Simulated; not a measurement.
# YHg, HSE06: a self-consistent calculation at fixed positions

Program: an electronic-structure code (development build), plane waves with its own PAW datasets. The cell is a crystal's, with a point defect. It was generated, and needn't be a real material.

## Input

Lengths are in Å, energies in eV and positions fractional. Keys for the starting density, mixing and convergence are left out.

```yaml
crystal:
  lattice:
    - [4.728575, -0.00501, -0.030141]
    - [-2.368626, 3.989842, -0.100412]
    - [-0.022339, -0.09883, 3.426614]
  atoms:
    - { symbol: "Y", position: [0.059771, 0.013838, 0.995905] }
    - { symbol: Hg, position: [0.344479, 0.679481, 0.488462] }
kpoints:
  mp_grid: { grid: [3, 3, 4], shift: [0, 0, 0] }
magnetization:
  spin_polarized: false
scf:
  occupations: { method: fermi_dirac }
hamiltonian:
  pseudopotentials: { kind: paw }
  xc: hse06
basis:
  ecutwfc: 420
```

## Result

The hybrid ran on the mesh above. Its free energy and density were then corrected to a 5×5×5 mesh, by adding the change that a PBE run showed between the two meshes.

- Free energy: -17667.9953 eV per cell, -8833.9976 eV per atom (its zero depends on the PAW datasets)
- Valence electrons: 31
- k-points at the start of the run: 19
- Spin: not polarised

Electrons near each atom are the smooth valence density's integral over a sphere (radii in Å: Y 1.40, Hg 1.40). The spheres may overlap, only waves up to 11 Å⁻¹ are summed, and the values aren't ionic charges.

| Atom | Electrons |
|---|---|
| Y 1 | 8.73 |
| Hg 2 | 18.66 |

Long-wave Fourier components of the smooth valence density, as its integral over the cell times exp(-iG·r), in electrons:

| h k l | d, Å | Re | Im |
|---|---|---|---|
| 1 -1 0 | 4.071 | -1.22 | 11.1 |
| 1 0 0 | 4.061 | -2.14 | -15.2 |
| 0 1 0 | 3.982 | 0.24 | 13.0 |
| 0 0 1 | 3.422 | -8.05 | -0.86 |
| 0 1 -1 | 2.673 | 8.52 | -10.9 |
| 1 0 -1 | 2.671 | 11.0 | 7.04 |
| 1 -1 1 | 2.643 | 10.6 | -10.2 |
| 1 -1 -1 | 2.596 | 8.95 | -11.0 |
| 1 0 1 | 2.566 | 9.33 | 7.83 |
| 0 1 1 | 2.524 | 9.36 | -9.36 |
| 2 -1 0 | 2.364 | 12.8 | -2.98 |
| 1 -2 0 | 2.318 | 13.2 | 0.11 |
| 1 1 0 | 2.312 | 12.8 | -3.11 |
| 2 -2 0 | 2.035 | -1.32 | -8.52 |

This state isn't known to be the ground state.
